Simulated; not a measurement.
# Rh2As2Mg2, PBE: a self-consistent calculation at fixed positions

Program: an electronic-structure code (development build), plane waves with its own PAW datasets. The cell is a known structure type with other elements put in, then strained and with its atoms displaced. It was generated, and needn't be a real material.

## Input

Lengths are in Å, energies in eV and positions fractional. Keys for the starting density, mixing and convergence are left out.

```yaml
crystal:
  lattice:
    - [3.954964, -0.033495, -0.029772]
    - [-0.033495, 3.980726, 0.011351]
    - [-0.046887, 0.017877, 6.293529]
  atoms:
    - { symbol: Rh, position: [0.035612, 0.987946, 0.000916] }
    - { symbol: Rh, position: [0.507548, 0.478622, 0.020066] }
    - { symbol: As, position: [0.486396, 0.983541, 0.656128] }
    - { symbol: As, position: [0.04069, 0.546685, 0.337497] }
    - { symbol: Mg, position: [0.446483, 0.989502, 0.260116] }
    - { symbol: Mg, position: [0.966646, 0.484673, 0.724336] }
kpoints:
  mp_grid: { grid: [5, 5, 3], shift: [0.0, 0.0, 0.0] }
magnetization:
  spin_polarized: false
scf:
  occupations: { method: fermi_dirac, width: 0.0699 }
  lower_state_search: "off"
hamiltonian:
  pseudopotentials: { kind: paw }
  xc: pbe
basis:
  ecutwfc: 420
```

## Result

- Free energy: -26365.9927 eV per cell, -4394.3321 eV per atom (its zero depends on the PAW datasets)
- Energy extrapolated to zero smearing: -26365.9619 eV per cell
- Valence electrons: 84
- k-points at the start of the run: 38
- Spin: not polarised

Electrons near each atom are the smooth valence density's integral over a sphere (radii in Å: Rh 1.40, As 1.40, Mg 1.40). The spheres may overlap, only waves up to 11 Å⁻¹ are summed, and the values aren't ionic charges.

| Atom | Electrons |
|---|---|
| Rh 1 | 16.33 |
| Rh 2 | 16.29 |
| As 3 | 13.97 |
| As 4 | 14.05 |
| Mg 5 | 9.70 |
| Mg 6 | 9.29 |

Long-wave Fourier components of the smooth valence density, as its integral over the cell times exp(-iG·r), in electrons:

| h k l | d, Å | Re | Im |
|---|---|---|---|
| 0 0 1 | 6.293 | 13.7 | -2.40 |
| 0 1 0 | 3.980 | 0.57 | 3.59 |
| 1 0 0 | 3.954 | -0.40 | -7.21 |
| 0 1 1 | 3.372 | 3.06 | 1.45 |
| 1 0 -1 | 3.371 | 5.15 | 1.88 |
| 0 1 -1 | 3.356 | -2.39 | -7.09 |
| 1 0 1 | 3.326 | -5.91 | -2.29 |
| 0 0 2 | 3.147 | -0.73 | -4.69 |
| 1 -1 0 | 2.829 | -13.1 | -7.72 |
| 1 1 0 | 2.782 | -10.4 | -2.22 |
| 1 -1 -1 | 2.595 | 30.9 | -3.00 |
| 1 -1 1 | 2.566 | 27.2 | -5.21 |
| 1 1 -1 | 2.551 | 23.5 | 0.59 |
| 1 1 1 | 2.538 | 33.0 | -3.76 |

This state isn't known to be the ground state.
